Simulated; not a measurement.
# Y2Os4Si4CePd3B, PBE: a self-consistent calculation at fixed positions

Program: an electronic-structure code (development build), plane waves with its own PAW datasets. The cell is a stack of two films. It was generated, and needn't be a real material.

## Input

Lengths are in Å, energies in eV and positions fractional. Keys for the starting density, mixing and convergence are left out.

```yaml
crystal:
  lattice:
    - [4.308566, -0.021858, 0.070709]
    - [0.021858, -4.054679, -0.043898]
    - [0.249685, 0.155011, 15.341308]
  atoms:
    - { symbol: "Y", position: [0.274994, 0.25267, 0.197172] }
    - { symbol: "Y", position: [0.806048, 0.739103, 0.546776] }
    - { symbol: Os, position: [0.286199, 0.758244, 0.04207] }
    - { symbol: Os, position: [0.706666, 0.22538, 0.358377] }
    - { symbol: Os, position: [0.848154, 0.258757, 0.03485] }
    - { symbol: Os, position: [0.228561, 0.745992, 0.37046] }
    - { symbol: Si, position: [0.737946, 0.783367, 0.284627] }
    - { symbol: Si, position: [0.261527, 0.241547, 0.617486] }
    - { symbol: Si, position: [0.780848, 0.799313, 0.121466] }
    - { symbol: Si, position: [0.278537, 0.263659, 0.429333] }
    - { symbol: Ce, position: [0.639433, 0.18896, 0.749949] }
    - { symbol: Pd, position: [0.136783, 0.253064, 0.894495] }
    - { symbol: Pd, position: [0.693541, 0.736842, 0.884414] }
    - { symbol: Pd, position: [0.172549, 0.682838, 0.745308] }
    - { symbol: B, position: [0.177586, 0.776387, 0.897624] }
kpoints:
  mp_grid: { grid: [4, 5, 2], shift: [0.5, 0.5, 0.0] }
magnetization:
  spin_polarized: false
scf:
  occupations: { method: fermi_dirac }
  lower_state_search: "off"
hamiltonian:
  pseudopotentials: { kind: paw }
  xc: pbe
basis:
  ecutwfc: 420
```

## Result

- Free energy: -83431.1179 eV per cell, -5562.0745 eV per atom (its zero depends on the PAW datasets)
- Energy extrapolated to zero smearing: -83430.8779 eV per cell
- Valence electrons: 171
- k-points at the start of the run: 20
- Spin: not polarised

Electrons near each atom are the smooth valence density's integral over a sphere (radii in Å: Y 1.40, Os 1.40, Si 1.40, Ce 1.40, Pd 1.40, B 1.15). The spheres may overlap, only waves up to 11 Å⁻¹ are summed, and the values aren't ionic charges.

| Atom | Electrons |
|---|---|
| Y 1 | 8.84 |
| Y 2 | 8.74 |
| Os 3 | 14.80 |
| Os 4 | 15.33 |
| Os 5 | 14.84 |
| Os 6 | 15.17 |
| Si 7 | 4.22 |
| Si 8 | 3.30 |
| Si 9 | 3.92 |
| Si 10 | 4.57 |
| Ce 11 | 9.49 |
| Pd 12 | 17.74 |
| Pd 13 | 17.48 |
| Pd 14 | 17.37 |
| B 15 | 3.18 |

Long-wave Fourier components of the smooth valence density, as its integral over the cell times exp(-iG·r), in electrons:

| h k l | d, Å | Re | Im |
|---|---|---|---|
| 0 0 1 | 15.332 | 27.7 | 10.1 |
| 0 0 2 | 7.666 | 1.81 | 35.9 |
| 0 0 3 | 5.111 | 15.5 | -16.2 |
| 1 0 0 | 4.307 | 11.0 | -9.10 |
| 1 0 1 | 4.182 | 8.02 | 2.71 |
| 1 0 -1 | 4.111 | 6.28 | -11.9 |
| 0 1 0 | 4.054 | -2.38 | 8.08 |
| 0 1 -1 | 3.940 | 12.2 | 0.86 |
| 0 1 1 | 3.899 | -13.7 | -10.7 |
| 0 0 4 | 3.833 | -14.5 | -11.8 |
| 1 0 2 | 3.808 | 3.48 | 10.5 |
| 1 0 -2 | 3.703 | 9.24 | 10.0 |
| 0 1 -2 | 3.615 | 2.70 | 0.80 |
| 0 1 2 | 3.553 | 1.37 | 1.39 |

This state isn't known to be the ground state.
